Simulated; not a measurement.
# VF3K, a composed functional: a self-consistent calculation at fixed positions

Program: an electronic-structure code (development build), plane waves with its own PAW datasets. The cell matches entry 4344527 of the Crystallography Open Database, at 1.030 times its volume per atom.

## Input

Lengths are in Å, energies in eV and positions fractional. Keys for the starting density, mixing and convergence are left out.

```yaml
crystal:
  lattice:
    - [4.171398, 0.0, 0.0]
    - [0.0, 4.171398, 0.0]
    - [0.0, 0.0, 4.171398]
  atoms:
    - { symbol: V, position: [0.5, 0.5, 0.5], spin: 2.0 }
    - { symbol: F, position: [0.5, 0.5, 0.0], spin: 0.0 }
    - { symbol: F, position: [0.0, 0.5, 0.5], spin: 0.0 }
    - { symbol: F, position: [0.5, 0.0, 0.5], spin: 0.0 }
    - { symbol: K, position: [0.0, 0.0, 0.0], spin: 0.0 }
kpoints:
  mp_grid: { grid: [3, 3, 3], shift: [0, 0, 0] }
magnetization:
  spin_polarized: true
scf:
  occupations: { method: fermi_dirac, width: 0.0106 }
hamiltonian:
  pseudopotentials: { kind: paw }
  xc: { preset: r2scan0, exx: 0.156 }
basis:
  ecutwfc: 500
```

## Result

The hybrid ran on the mesh above. Its free energy and density were then corrected to a 4×4×4 mesh, by adding the change that an r2SCAN run showed between the two meshes.

- Free energy: -6894.2831 eV per cell, -1378.8566 eV per atom (its zero depends on the PAW datasets)
- Valence electrons: 43
- k-points at the start of the run: 4
- Spin: collinear
- Total spin moment of the cell: about 3.0 μB

Electrons near each atom are the smooth valence density's integral over a sphere (radii in Å: V 1.40, F 0.96, K 1.40). The spheres may overlap, only waves up to 11 Å⁻¹ are summed, and the values aren't ionic charges. The spin moments are the program's own, from other spheres that don't overlap.

| Atom | Electrons | Spin moment, μB |
|---|---|---|
| V 1 | 12.22 | 2.30 |
| F 2 | 6.78 | 0.03 |
| F 3 | 6.78 | 0.03 |
| F 4 | 6.78 | 0.03 |
| K 5 | 7.81 | 0.00 |

Long-wave Fourier components of the smooth valence density, as its integral over the cell times exp(-iG·r), in electrons:

| h k l | d, Å | Re | Im |
|---|---|---|---|
| 0 0 1 | 4.171 | -9.90 | 0.00 |
| 0 1 0 | 4.171 | -9.90 | 0.00 |
| 1 0 0 | 4.171 | -9.90 | 0.00 |
| 0 1 1 | 2.950 | 7.75 | 0.00 |
| 0 1 -1 | 2.950 | 7.75 | 0.00 |
| 1 0 1 | 2.950 | 7.75 | 0.00 |
| 1 0 -1 | 2.950 | 7.75 | 0.00 |
| 1 1 0 | 2.950 | 7.75 | 0.00 |
| 1 -1 0 | 2.950 | 7.75 | 0.00 |
| 1 1 1 | 2.408 | 11.2 | 0.00 |
| 1 1 -1 | 2.408 | 11.2 | 0.00 |
| 1 -1 1 | 2.408 | 11.2 | 0.00 |
| 1 -1 -1 | 2.408 | 11.2 | 0.00 |
| 0 0 2 | 2.086 | 21.9 | 0.00 |

This state isn't known to be the ground state. A hybrid can settle in a wrong state on a partly filled d or f shell, so these values are doubtful.
